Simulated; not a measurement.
# Ca8In4, r2SCAN: a self-consistent calculation at fixed positions

Program: an electronic-structure code (development build), plane waves with its own PAW datasets. The cell is a crystal's, with a point defect. It was generated, and needn't be a real material.

## Input

Lengths are in Å, energies in eV and positions fractional. Keys for the starting density, mixing and convergence are left out.

```yaml
crystal:
  lattice:
    - [7.407427, -0.191377, -0.086342]
    - [-0.141298, 5.390187, 0.032815]
    - [-0.118565, 0.061032, 9.702059]
  atoms:
    - { symbol: Ca, position: [0.034482, 0.229417, 0.690905] }
    - { symbol: Ca, position: [0.459371, 0.726971, 0.210205] }
    - { symbol: Ca, position: [0.530391, 0.224286, 0.806966] }
    - { symbol: Ca, position: [0.951676, 0.727418, 0.317115] }
    - { symbol: In, position: [0.255264, 0.259554, 0.401244] }
    - { symbol: In, position: [0.293737, 0.74039, 0.882949] }
    - { symbol: In, position: [0.73802, 0.243069, 0.122865] }
    - { symbol: Ca, position: [0.79196, 0.764035, 0.601218] }
    - { symbol: Ca, position: [0.171406, 0.264658, 0.06615] }
    - { symbol: Ca, position: [0.315577, 0.751545, 0.556891] }
    - { symbol: In, position: [0.692357, 0.225686, 0.448389] }
    - { symbol: Ca, position: [0.831531, 0.711237, 0.927932] }
kpoints:
  mp_grid: { grid: [3, 4, 2], shift: [0.0, 0.0, 0.0] }
magnetization:
  spin_polarized: false
scf:
  occupations: { method: fermi_dirac }
  lower_state_search: "off"
hamiltonian:
  pseudopotentials: { kind: paw }
  xc: r2scan
basis:
  ecutwfc: 500
```

## Result

- Free energy: -37023.9957 eV per cell, -3085.3330 eV per atom (its zero depends on the PAW datasets)
- Energy extrapolated to zero smearing: -37023.8687 eV per cell
- Valence electrons: 132
- k-points at the start of the run: 14
- Spin: not polarised

Electrons near each atom are the smooth valence density's integral over a sphere (radii in Å: Ca 1.40, In 1.40). The spheres may overlap, only waves up to 11 Å⁻¹ are summed, and the values aren't ionic charges.

| Atom | Electrons |
|---|---|
| Ca 1 | 8.38 |
| Ca 2 | 8.33 |
| Ca 3 | 8.36 |
| Ca 4 | 8.36 |
| In 5 | 11.49 |
| In 6 | 11.49 |
| In 7 | 11.44 |
| Ca 8 | 8.50 |
| Ca 9 | 8.36 |
| Ca 10 | 8.43 |
| In 11 | 11.44 |
| Ca 12 | 8.38 |

Long-wave Fourier components of the smooth valence density, as its integral over the cell times exp(-iG·r), in electrons:

| h k l | d, Å | Re | Im |
|---|---|---|---|
| 0 0 1 | 9.700 | -4.66 | -2.42 |
| 1 0 0 | 7.398 | -1.55 | 0.12 |
| 1 0 -1 | 5.950 | -5.36 | -1.42 |
| 1 0 1 | 5.817 | 2.86 | 0.17 |
| 0 1 0 | 5.385 | -1.02 | -5.87 |
| 0 0 2 | 4.850 | 7.78 | 6.13 |
| 0 1 1 | 4.731 | -12.5 | 6.96 |
| 0 1 -1 | 4.685 | 4.95 | 0.77 |
| 1 -1 0 | 4.465 | -7.20 | 1.89 |
| 1 1 0 | 4.250 | 3.82 | 3.32 |
| 1 0 -2 | 4.100 | -9.81 | 5.20 |
| 1 -1 -1 | 4.093 | -5.54 | 2.01 |
| 1 -1 1 | 4.020 | -3.46 | 0.57 |
| 1 0 2 | 4.013 | 12.3 | -4.26 |

This state isn't known to be the ground state.
